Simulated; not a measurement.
# CdRb2Te2S6, a composed functional: a self-consistent calculation at fixed positions

Program: an electronic-structure code (development build), plane waves with its own PAW datasets. The cell is a known structure type with other elements put in, then strained and with its atoms displaced. It was generated, and needn't be a real material.

## Input

Lengths are in Å, energies in eV and positions fractional. Keys for the starting density, mixing and convergence are left out.

```yaml
crystal:
  lattice:
    - [6.512829, -0.041042, 0.002967]
    - [-3.291958, 5.642134, 0.004605]
    - [-3.264879, 1.902408, 7.431871]
  atoms:
    - { symbol: Cd, position: [0.007904, 0.99917, 0.003208] }
    - { symbol: Rb, position: [0.815194, 0.192697, 0.413805] }
    - { symbol: Rb, position: [0.182633, 0.798457, 0.585874] }
    - { symbol: Te, position: [0.621061, 0.381734, 0.87858] }
    - { symbol: Te, position: [0.378464, 0.625929, 0.126314] }
    - { symbol: S, position: [0.735432, 0.245345, 0.766917] }
    - { symbol: S, position: [0.744115, 0.70988, 0.772311] }
    - { symbol: S, position: [0.288952, 0.258329, 0.773576] }
    - { symbol: S, position: [0.250894, 0.74438, 0.222492] }
    - { symbol: S, position: [0.712622, 0.740332, 0.227739] }
    - { symbol: S, position: [0.265769, 0.294068, 0.226079] }
kpoints:
  mp_grid: { grid: [4, 4, 3], shift: [0.0, 0.5, 0.5] }
magnetization:
  spin_polarized: false
scf:
  occupations: { method: fermi_dirac }
  lower_state_search: "off"
hamiltonian:
  pseudopotentials: { kind: paw }
  xc: { exchange: { pbe: 0.11, slater: 0.89 }, correlation: pbe }
basis:
  ecutwfc: 420
```

## Result

- Free energy: -33089.1972 eV per cell, -3008.1088 eV per atom (its zero depends on the PAW datasets)
- Energy extrapolated to zero smearing: -33089.1972 eV per cell
- Valence electrons: 106
- k-points at the start of the run: 24
- Spin: not polarised

Electrons near each atom are the smooth valence density's integral over a sphere (radii in Å: Cd 1.40, Rb 1.40, Te 1.40, S 1.32). The spheres may overlap, only waves up to 11 Å⁻¹ are summed, and the values aren't ionic charges.

| Atom | Electrons |
|---|---|
| Cd 1 | 18.75 |
| Rb 2 | 7.44 |
| Rb 3 | 7.44 |
| Te 4 | 16.05 |
| Te 5 | 16.25 |
| S 6 | 5.71 |
| S 7 | 6.24 |
| S 8 | 6.19 |
| S 9 | 6.02 |
| S 10 | 6.17 |
| S 11 | 6.22 |

Long-wave Fourier components of the smooth valence density, as its integral over the cell times exp(-iG·r), in electrons:

| h k l | d, Å | Re | Im |
|---|---|---|---|
| 0 0 1 | 7.431 | 30.3 | -0.63 |
| 1 -1 -1 | 5.492 | 0.75 | -1.29 |
| 0 1 0 | 5.448 | -0.23 | 0.68 |
| 1 0 0 | 5.438 | 0.41 | -0.83 |
| 1 -1 0 | 5.051 | 17.2 | -1.04 |
| 0 1 1 | 5.024 | 15.2 | 0.14 |
| 1 0 -1 | 5.004 | 14.3 | -0.80 |
| 1 -1 -2 | 3.974 | -12.0 | -1.76 |
| 1 0 1 | 3.956 | -13.6 | -1.21 |
| 0 1 -1 | 3.954 | -12.7 | 0.48 |
| 0 0 2 | 3.716 | 0.02 | -1.07 |
| 1 -1 1 | 3.503 | 43.4 | -1.22 |
| 0 1 2 | 3.497 | 42.6 | -0.80 |
| 1 0 -2 | 3.486 | 42.7 | 0.21 |

This state isn't known to be the ground state.
